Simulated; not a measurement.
# NHS, revPBE: a self-consistent calculation at fixed positions

Program: an electronic-structure code (development build), plane waves with its own PAW datasets. The system is an isolated atom, molecule or cluster in a periodic box.

## Input

Lengths are in Å, energies in eV and positions fractional. Keys for the starting density, mixing and convergence are left out.

```yaml
crystal:
  lattice:
    - [11.778996, 0.0, 0.0]
    - [0.0, 10.177612, 0.0]
    - [0.0, 0.0, 10.604031]
  atoms:
    - { symbol: "N", position: [0.471562648, 0.482878472, 0.536539461] }
    - { symbol: H, position: [0.417229925, 0.501779037, 0.463460539] }
    - { symbol: S, position: [0.582770075, 0.517121528, 0.522630858] }
kpoints:
  mp_grid: { grid: [1, 1, 1], shift: [0.0, 0.0, 0.0] }
magnetization:
  spin_polarized: false
scf:
  occupations: { method: fermi_dirac }
  lower_state_search: "off"
hamiltonian:
  pseudopotentials: { kind: paw }
  xc: revpbe
basis:
  ecutwfc: 420
```

## Result

- Free energy: -1302.4239 eV per cell, -434.1413 eV per atom (its zero depends on the PAW datasets)
- Energy extrapolated to zero smearing: -1302.3685 eV per cell
- Valence electrons: 12
- k-points at the start of the run: 1
- Spin: not polarised

Electrons near each atom are the smooth valence density's integral over a sphere (radii in Å: N 1.02, H 0.66, S 1.32). The spheres may overlap, only waves up to 11 Å⁻¹ are summed, and the values aren't ionic charges.

| Atom | Electrons |
|---|---|
| N 1 | 5.54 |
| H 2 | 0.95 |
| S 3 | 6.47 |

Long-wave Fourier components of the smooth valence density, as its integral over the cell times exp(-iG·r), in electrons:

| h k l | d, Å | Re | Im |
|---|---|---|---|
| 1 0 0 | 11.779 | -10.5 | 1.52 |
| 0 0 1 | 10.604 | -11.1 | 1.79 |
| 0 1 0 | 10.178 | -11.3 | 0.05 |
| 1 0 1 | 7.881 | 9.57 | -2.96 |
| 1 0 -1 | 7.881 | 10.0 | 0.25 |
| 1 1 0 | 7.701 | 9.52 | -1.33 |
| 1 -1 0 | 7.701 | 10.3 | -1.40 |
| 0 1 1 | 7.343 | 10.6 | -1.73 |
| 0 1 -1 | 7.343 | 10.3 | 1.66 |
| 1 1 1 | 6.231 | -8.76 | 2.66 |
| 1 1 -1 | 6.231 | -8.95 | -0.31 |
| 1 -1 1 | 6.231 | -9.27 | 2.80 |
| 1 -1 -1 | 6.231 | -9.91 | -0.31 |
| 2 0 0 | 5.889 | 7.06 | -1.86 |

This state isn't known to be the ground state.
